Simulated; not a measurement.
# Er4Cl12, LDA: a self-consistent calculation at fixed positions

Program: an electronic-structure code (development build), plane waves with its own PAW datasets. The cell is a slab in vacuum. It was generated, and needn't be a real material.

## Input

Lengths are in Å, energies in eV and positions fractional. Keys for the starting density, mixing and convergence are left out.

```yaml
crystal:
  lattice:
    - [6.80211, 0.0, 0.0]
    - [1.276405, 6.271519, 0.0]
    - [0.0, 0.0, 20.322696]
  atoms:
    - { symbol: Er, position: [0.699329, 0.996648, 0.006125] }
    - { symbol: Er, position: [0.159473, 0.307613, 0.269797] }
    - { symbol: Er, position: [0.625861, 0.236489, 0.197682] }
    - { symbol: Er, position: [0.096471, 0.520518, 0.449859] }
    - { symbol: Cl, position: [0.059656, 0.753996, 0.021454] }
    - { symbol: Cl, position: [0.504753, 0.084093, 0.283993] }
    - { symbol: Cl, position: [0.322341, 0.451974, 0.173714] }
    - { symbol: Cl, position: [0.758262, 0.762478, 0.442014] }
    - { symbol: Cl, position: [0.78964, 0.326975, 0.075367] }
    - { symbol: Cl, position: [0.199966, 0.631814, 0.340782] }
    - { symbol: Cl, position: [0.977598, 0.992452, 0.221319] }
    - { symbol: Cl, position: [0.452167, 0.310324, 0.479713] }
    - { symbol: Cl, position: [0.571895, 0.894293, 0.125014] }
    - { symbol: Cl, position: [0.032032, 0.199078, 0.380976] }
    - { symbol: Cl, position: [0.783569, 0.539809, 0.241108] }
    - { symbol: Cl, position: [0.255118, 0.815091, 0.511889] }
kpoints:
  mp_grid: { grid: [3, 3, 1], shift: [0.5, 0.5, 0.0] }
magnetization:
  spin_polarized: false
scf:
  occupations: { method: fermi_dirac }
  lower_state_search: "off"
hamiltonian:
  pseudopotentials: { kind: paw }
  xc: lda
basis:
  ecutwfc: 420
```

## Result

- Free energy: -60000.9209 eV per cell, -3750.0576 eV per atom (its zero depends on the PAW datasets)
- Energy extrapolated to zero smearing: -59999.6187 eV per cell
- Valence electrons: 172
- k-points at the start of the run: 5
- Spin: not polarised

Electrons near each atom are the smooth valence density's integral over a sphere (radii in Å: Er 1.40, Cl 1.28). The spheres may overlap, only waves up to 11 Å⁻¹ are summed, and the values aren't ionic charges.

| Atom | Electrons |
|---|---|
| Er 1 | 19.89 |
| Er 2 | 20.05 |
| Er 3 | 20.34 |
| Er 4 | 20.01 |
| Cl 5 | 6.13 |
| Cl 6 | 6.36 |
| Cl 7 | 6.34 |
| Cl 8 | 6.09 |
| Cl 9 | 6.15 |
| Cl 10 | 6.23 |
| Cl 11 | 6.17 |
| Cl 12 | 6.06 |
| Cl 13 | 6.17 |
| Cl 14 | 6.20 |
| Cl 15 | 6.19 |
| Cl 16 | 6.04 |

Long-wave Fourier components of the smooth valence density, as its integral over the cell times exp(-iG·r), in electrons:

| h k l | d, Å | Re | Im |
|---|---|---|---|
| 0 0 1 | 20.323 | -2.58 | -98.6 |
| 0 0 2 | 10.161 | 4.26 | 0.88 |
| 0 0 3 | 6.774 | -10.2 | 2.66 |
| 1 0 0 | 6.665 | 9.41 | 3.82 |
| 1 0 1 | 6.333 | -24.5 | 40.6 |
| 1 0 -1 | 6.333 | -19.2 | 47.9 |
| 0 1 0 | 6.271 | -4.97 | -28.3 |
| 0 1 1 | 5.993 | 0.52 | 4.72 |
| 0 1 -1 | 5.993 | 72.7 | -16.4 |
| 1 0 2 | 5.573 | 32.9 | 37.2 |
| 1 0 -2 | 5.573 | -16.9 | -15.9 |
| 0 1 2 | 5.337 | 0.87 | 25.9 |
| 0 1 -2 | 5.337 | 16.0 | 55.5 |
| 1 1 0 | 5.104 | -22.1 | 47.9 |

This state isn't known to be the ground state.
